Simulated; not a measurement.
# Sr2CdO2Br2, PBE: a self-consistent calculation at fixed positions

Program: an electronic-structure code (development build), plane waves with its own PAW datasets. The cell is a known structure type with other elements put in, then strained and with its atoms displaced. It was generated, and needn't be a real material.

## Input

Lengths are in Å, energies in eV and positions fractional. Keys for the starting density, mixing and convergence are left out.

```yaml
crystal:
  lattice:
    - [-0.020102, 3.989975, 0.007392]
    - [3.920323, -0.020102, -0.006806]
    - [1.964722, 1.969067, -8.593768]
  atoms:
    - { symbol: Sr, position: [0.402241, 0.390144, 0.211506] }
    - { symbol: Sr, position: [0.610392, 0.608901, 0.786375] }
    - { symbol: Cd, position: [0.007575, 0.996029, 0.999279] }
    - { symbol: O, position: [0.502826, 0.012597, 0.999137] }
    - { symbol: O, position: [0.016874, 0.502596, 0.994193] }
    - { symbol: Br, position: [0.139975, 0.140761, 0.712249] }
    - { symbol: Br, position: [0.857003, 0.850448, 0.29281] }
kpoints:
  mp_grid: { grid: [5, 5, 2], shift: [0.5, 0.5, 0.0] }
magnetization:
  spin_polarized: false
scf:
  occupations: { method: gaussian, width: 0.0265 }
  lower_state_search: "off"
hamiltonian:
  pseudopotentials: { kind: paw }
  xc: pbe
basis:
  ecutwfc: 420
```

## Result

- Free energy: -22048.0371 eV per cell, -3149.7196 eV per atom (its zero depends on the PAW datasets)
- Energy extrapolated to zero smearing: -22048.0367 eV per cell
- Valence electrons: 66
- k-points at the start of the run: 26
- Spin: not polarised

Electrons near each atom are the smooth valence density's integral over a sphere (radii in Å: Sr 1.40, Cd 1.40, O 0.95, Br 1.40). The spheres may overlap, only waves up to 11 Å⁻¹ are summed, and the values aren't ionic charges.

| Atom | Electrons |
|---|---|
| Sr 1 | 8.16 |
| Sr 2 | 8.17 |
| Cd 3 | 19.88 |
| O 4 | 5.76 |
| O 5 | 5.79 |
| Br 6 | 6.36 |
| Br 7 | 6.33 |

Long-wave Fourier components of the smooth valence density, as its integral over the cell times exp(-iG·r), in electrons:

| h k l | d, Å | Re | Im |
|---|---|---|---|
| 0 0 1 | 8.594 | 31.7 | 0.42 |
| 0 0 2 | 4.297 | 7.35 | 0.69 |
| 1 0 0 | 3.890 | 11.2 | -0.76 |
| 1 0 1 | 3.883 | 11.1 | -0.68 |
| 0 1 1 | 3.825 | 10.9 | -0.07 |
| 0 1 0 | 3.819 | 11.2 | 0.17 |
| 1 0 -1 | 3.280 | 12.1 | -1.66 |
| 1 0 2 | 3.268 | 12.3 | -0.66 |
| 0 1 2 | 3.240 | 12.0 | -0.05 |
| 0 1 -1 | 3.230 | 12.4 | -0.14 |
| 0 0 3 | 2.865 | 19.8 | 0.44 |
| 1 -1 0 | 2.811 | 17.7 | -1.26 |
| 1 1 1 | 2.782 | 17.5 | 0.40 |
| 1 -1 -1 | 2.675 | 5.08 | -0.77 |

This state isn't known to be the ground state.
